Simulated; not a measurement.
# S6TiTa2, r2SCAN: a self-consistent calculation at fixed positions

Program: an electronic-structure code (development build), plane waves with its own PAW datasets. The cell is a known structure type with other elements put in, at an estimated volume. It was generated, and needn't be a real material.

## Input

Lengths are in Å, energies in eV and positions fractional. Keys for the starting density, mixing and convergence are left out.

```yaml
crystal:
  lattice:
    - [0.0, 3.30187, 0.0]
    - [5.947301, -1.650935, 0.0]
    - [-1.586976, 1.650935, -9.068183]
  atoms:
    - { symbol: S, position: [0.01129, 0.78154, 0.75896] }
    - { symbol: S, position: [0.98871, 0.21846, 0.24104] }
    - { symbol: Ti, position: [0.0, 0.0, 0.0], spin: 1.0 }
    - { symbol: S, position: [0.78096, 0.68914, 0.12722] }
    - { symbol: S, position: [0.21904, 0.31086, 0.87278] }
    - { symbol: Ta, position: [0.31514, 0.92395, 0.29367] }
    - { symbol: Ta, position: [0.68486, 0.07605, 0.70633] }
    - { symbol: S, position: [0.34127, 0.22245, 0.53991] }
    - { symbol: S, position: [0.65873, 0.77755, 0.46009] }
kpoints:
  mp_grid: { grid: [6, 3, 2], shift: [0.5, 0.5, 0.0] }
magnetization:
  spin_polarized: true
scf:
  occupations: { method: fermi_dirac }
hamiltonian:
  pseudopotentials: { kind: paw }
  xc: r2scan
basis:
  ecutwfc: 500
```

## Result

- Free energy: -27837.9523 eV per cell, -3093.1058 eV per atom (its zero depends on the PAW datasets)
- Energy extrapolated to zero smearing: -27837.9200 eV per cell
- Valence electrons: 74
- k-points at the start of the run: 18
- Spin: collinear
- Total spin moment of the cell: about 0.5 μB

Electrons near each atom are the smooth valence density's integral over a sphere (radii in Å: S 1.32, Ti 1.40, Ta 1.40). The spheres may overlap, only waves up to 11 Å⁻¹ are summed, and the values aren't ionic charges. The spin moments are the program's own, from other spheres that don't overlap.

| Atom | Electrons | Spin moment, μB |
|---|---|---|
| S 1 | 5.46 | 0.00 |
| S 2 | 5.46 | 0.00 |
| Ti 3 | 11.05 | 0.18 |
| S 4 | 5.47 | 0.00 |
| S 5 | 5.47 | 0.00 |
| Ta 6 | 11.19 | 0.05 |
| Ta 7 | 11.19 | 0.05 |
| S 8 | 5.42 | 0.00 |
| S 9 | 5.42 | 0.00 |

Long-wave Fourier components of the smooth valence density, as its integral over the cell times exp(-iG·r), in electrons:

| h k l | d, Å | Re | Im |
|---|---|---|---|
| 0 0 1 | 9.068 | 2.34 | 0.00 |
| 0 1 0 | 5.858 | 28.7 | 0.00 |
| 0 1 -1 | 5.360 | -7.08 | 0.00 |
| 0 1 1 | 4.574 | 9.00 | 0.00 |
| 0 0 2 | 4.534 | -7.71 | 0.00 |
| 0 1 -2 | 3.928 | -2.90 | 0.00 |
| 0 1 2 | 3.319 | -4.82 | 0.00 |
| 1 0 0 | 3.156 | 5.86 | 0.00 |
| 1 -1 1 | 3.156 | 5.86 | 0.00 |
| 1 0 1 | 3.106 | 6.55 | 0.00 |
| 1 -1 0 | 3.106 | 6.55 | 0.00 |
| 0 0 3 | 3.023 | 7.93 | 0.00 |
| 0 2 -1 | 2.939 | 0.84 | 0.00 |
| 0 2 0 | 2.929 | 1.57 | 0.00 |

This state isn't known to be the ground state.
